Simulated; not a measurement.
# Zr4Ni2, r2SCAN: a self-consistent calculation at fixed positions

Program: an electronic-structure code (development build), plane waves with its own PAW datasets. The cell is a known structure type with other elements put in, at an estimated volume. It was generated, and needn't be a real material.

## Input

Lengths are in Å, energies in eV and positions fractional. Keys for the starting density, mixing and convergence are left out.

```yaml
crystal:
  lattice:
    - [-3.202234, 3.202234, 2.776544]
    - [3.202234, -3.202234, 2.776544]
    - [3.202234, 3.202234, -2.776544]
  atoms:
    - { symbol: Zr, position: [0.6704, 0.1704, 0.8408] }
    - { symbol: Zr, position: [0.1704, 0.3296, 0.5] }
    - { symbol: Zr, position: [0.3296, 0.8296, 0.1592] }
    - { symbol: Zr, position: [0.8296, 0.6704, 0.5] }
    - { symbol: Ni, position: [0.25, 0.25, 0.0], spin: 2.0 }
    - { symbol: Ni, position: [0.75, 0.75, 0.0], spin: 2.0 }
kpoints:
  mp_grid: { grid: [4, 4, 4], shift: [0.5, 0.5, 0.5] }
magnetization:
  spin_polarized: true
scf:
  occupations: { method: fermi_dirac }
hamiltonian:
  pseudopotentials: { kind: paw }
  xc: r2scan
basis:
  ecutwfc: 500
```

## Result

- Free energy: -28472.5197 eV per cell, -4745.4199 eV per atom (its zero depends on the PAW datasets)
- Energy extrapolated to zero smearing: -28472.4330 eV per cell
- Valence electrons: 84
- k-points at the start of the run: 32 (the crystal's symmetry wasn't imposed)
- Spin: collinear, with every site's spin moment under 0.01 μB

Electrons near each atom are the smooth valence density's integral over a sphere (radii in Å: Zr 1.40, Ni 1.38). The spheres may overlap, only waves up to 11 Å⁻¹ are summed, and the values aren't ionic charges.

| Atom | Electrons |
|---|---|
| Zr 1 | 10.00 |
| Zr 2 | 10.00 |
| Zr 3 | 10.00 |
| Zr 4 | 10.00 |
| Ni 5 | 17.86 |
| Ni 6 | 17.86 |

Long-wave Fourier components of the smooth valence density, as its integral over the cell times exp(-iG·r), in electrons:

| h k l | d, Å | Re | Im |
|---|---|---|---|
| 0 0 1 | 4.529 | 23.7 | 0.00 |
| 1 -1 0 | 4.529 | 23.7 | 0.00 |
| 1 -1 1 | 3.202 | 14.4 | 0.00 |
| 1 -1 -1 | 3.202 | 14.4 | 0.00 |
| 1 1 -1 | 2.776 | -5.01 | 0.00 |
| 1 -2 0 | 2.546 | -13.9 | 0.00 |
| 0 1 1 | 2.546 | 13.9 | 0.00 |
| 0 1 -2 | 2.546 | -13.9 | 0.00 |
| 1 0 1 | 2.546 | -13.9 | 0.00 |
| 1 0 -2 | 2.546 | 13.9 | 0.00 |
| 1 -2 1 | 2.546 | 13.9 | 0.00 |
| 2 -1 0 | 2.546 | 13.9 | 0.00 |
| 2 -1 -1 | 2.546 | -13.9 | 0.00 |
| 0 2 -1 | 2.367 | -27.6 | 0.00 |

This state isn't known to be the ground state.
